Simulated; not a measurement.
# O4Os2, PBE: a self-consistent calculation at fixed positions

Program: an electronic-structure code (development build), plane waves with its own PAW datasets. The cell is strained, with displaced atoms. It was generated, and needn't be a real material.

## Input

Lengths are in Å, energies in eV and positions fractional. Keys for the starting density, mixing and convergence are left out.

```yaml
crystal:
  lattice:
    - [4.562626, 0.00151, 0.00874]
    - [0.00151, 4.49489, -0.008288]
    - [0.006181, -0.005862, 3.190426]
  atoms:
    - { symbol: O, position: [0.328788, 0.279918, 0.979303] }
    - { symbol: O, position: [0.207677, 0.782808, 0.504447] }
    - { symbol: O, position: [0.76619, 0.699983, 0.014581] }
    - { symbol: O, position: [0.824571, 0.193905, 0.447459] }
    - { symbol: Os, position: [0.007877, 0.005851, 0.997045], spin: 2, spin_axis: [-0.52124, -0.43893, 0.73188] }
    - { symbol: Os, position: [0.492117, 0.558207, 0.515675], spin: 2, spin_axis: [-0.20843, 0.591, -0.77928] }
kpoints:
  mp_grid: { grid: [4, 4, 6], shift: [0.5, 0.5, 0.5] }
magnetization:
  noncollinear: true
  spin_orbit: false
scf:
  occupations: { method: fermi_dirac }
hamiltonian:
  pseudopotentials: { kind: paw }
  xc: pbe
basis:
  ecutwfc: 420
```

## Result

- Free energy: -25031.2349 eV per cell, -4171.8725 eV per atom (its zero depends on the PAW datasets)
- Energy extrapolated to zero smearing: -25031.1740 eV per cell
- Valence electrons: 56
- k-points at the start of the run: 48
- Spin: spinor wavefunctions, with every site's spin moment under 0.01 μB

Electrons near each atom are the smooth valence density's integral over a sphere (radii in Å: O 0.95, Os 1.40). The spheres may overlap, only waves up to 11 Å⁻¹ are summed, and the values aren't ionic charges.

| Atom | Electrons |
|---|---|
| O 1 | 5.71 |
| O 2 | 6.02 |
| O 3 | 5.84 |
| O 4 | 5.74 |
| Os 5 | 15.87 |
| Os 6 | 15.60 |

Long-wave Fourier components of the smooth valence density, as its integral over the cell times exp(-iG·r), in electrons:

| h k l | d, Å | Re | Im |
|---|---|---|---|
| 1 0 0 | 4.563 | 1.76 | -0.94 |
| 0 1 0 | 4.495 | 1.08 | 3.80 |
| 1 1 0 | 3.203 | 19.6 | -2.08 |
| 1 -1 0 | 3.201 | 19.5 | 1.84 |
| 0 0 1 | 3.190 | 0.29 | -0.08 |
| 1 0 1 | 2.619 | 13.3 | -0.52 |
| 1 0 -1 | 2.610 | 8.99 | 2.39 |
| 0 1 -1 | 2.606 | 11.5 | -2.49 |
| 0 1 1 | 2.597 | 9.92 | -4.40 |
| 2 0 0 | 2.281 | 2.38 | 4.73 |
| 1 -1 1 | 2.266 | 12.9 | -4.49 |
| 1 1 1 | 2.260 | -12.7 | 2.66 |
| 1 1 -1 | 2.260 | -12.1 | 3.39 |
| 1 -1 -1 | 2.254 | 11.7 | -7.49 |

This state isn't known to be the ground state.
